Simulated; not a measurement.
# Au4Tm2In2, r2SCAN: a self-consistent calculation at fixed positions

Program: an electronic-structure code (development build), plane waves with its own PAW datasets. The cell is strained, with displaced atoms. It was generated, and needn't be a real material.

## Input

Lengths are in Å, energies in eV and positions fractional. Keys for the starting density, mixing and convergence are left out.

```yaml
crystal:
  lattice:
    - [-3.462711, 6.90984, 3.454917]
    - [3.416986, -0.041069, 3.491329]
    - [3.339525, 3.375131, 0.036392]
  atoms:
    - { symbol: Au, position: [0.148371, 0.367381, 0.218222] }
    - { symbol: Au, position: [0.615439, 0.867903, 0.251514] }
    - { symbol: Au, position: [0.386109, 0.149222, 0.735236] }
    - { symbol: Au, position: [0.873592, 0.587599, 0.776994] }
    - { symbol: Tm, position: [0.234538, 0.73465, 0.519978] }
    - { symbol: Tm, position: [0.767771, 0.298312, 0.544358] }
    - { symbol: In, position: [0.974846, 0.98756, 0.005059] }
    - { symbol: In, position: [0.480282, 0.506164, 0.044659] }
kpoints:
  mp_grid: { grid: [3, 4, 5], shift: [0.5, 0.0, 0.0] }
magnetization:
  spin_polarized: false
scf:
  occupations: { method: fermi_dirac }
  lower_state_search: standard
hamiltonian:
  pseudopotentials: { kind: paw }
  xc: r2scan
basis:
  ecutwfc: 500
```

## Result

- Free energy: -89725.9251 eV per cell, -11215.7406 eV per atom (its zero depends on the PAW datasets)
- Energy extrapolated to zero smearing: -89725.5934 eV per cell
- Valence electrons: 148
- k-points at the start of the run: 31
- Spin: not polarised

Electrons near each atom are the smooth valence density's integral over a sphere (radii in Å: Au 1.40, Tm 1.40, In 1.40). The spheres may overlap, only waves up to 11 Å⁻¹ are summed, and the values aren't ionic charges.

| Atom | Electrons |
|---|---|
| Au 1 | 18.01 |
| Au 2 | 17.93 |
| Au 3 | 17.94 |
| Au 4 | 18.07 |
| Tm 5 | 21.00 |
| Tm 6 | 21.11 |
| In 7 | 11.53 |
| In 8 | 11.56 |

Long-wave Fourier components of the smooth valence density, as the integral over the cell of the density times exp(-iG·r), in electrons:

| h k l | d, Å | Re | Im |
|---|---|---|---|
| 1 0 0 | 7.961 | 0.79 | -1.08 |
| 0 1 0 | 4.188 | -11.1 | -2.32 |
| 0 1 1 | 4.085 | 9.50 | -3.36 |
| 1 0 1 | 4.085 | -4.37 | 5.76 |
| 1 -1 0 | 4.009 | -16.9 | -1.09 |
| 2 0 0 | 3.981 | -18.3 | 6.26 |
| 1 1 1 | 3.944 | -17.2 | 10.4 |
| 0 0 1 | 3.889 | -13.3 | 4.39 |
| 1 1 0 | 3.464 | -2.83 | -1.24 |
| 2 0 1 | 3.424 | -3.75 | -2.57 |
| 1 -1 -1 | 3.388 | -3.29 | 19.9 |
| 2 -1 0 | 3.178 | 0.70 | -6.26 |
| 2 1 1 | 3.159 | -10.5 | 8.83 |
| 1 0 -1 | 3.103 | 5.49 | -2.84 |

This state isn't known to be the ground state. Spin polarisation was switched off, and a magnetic state may lie much lower.
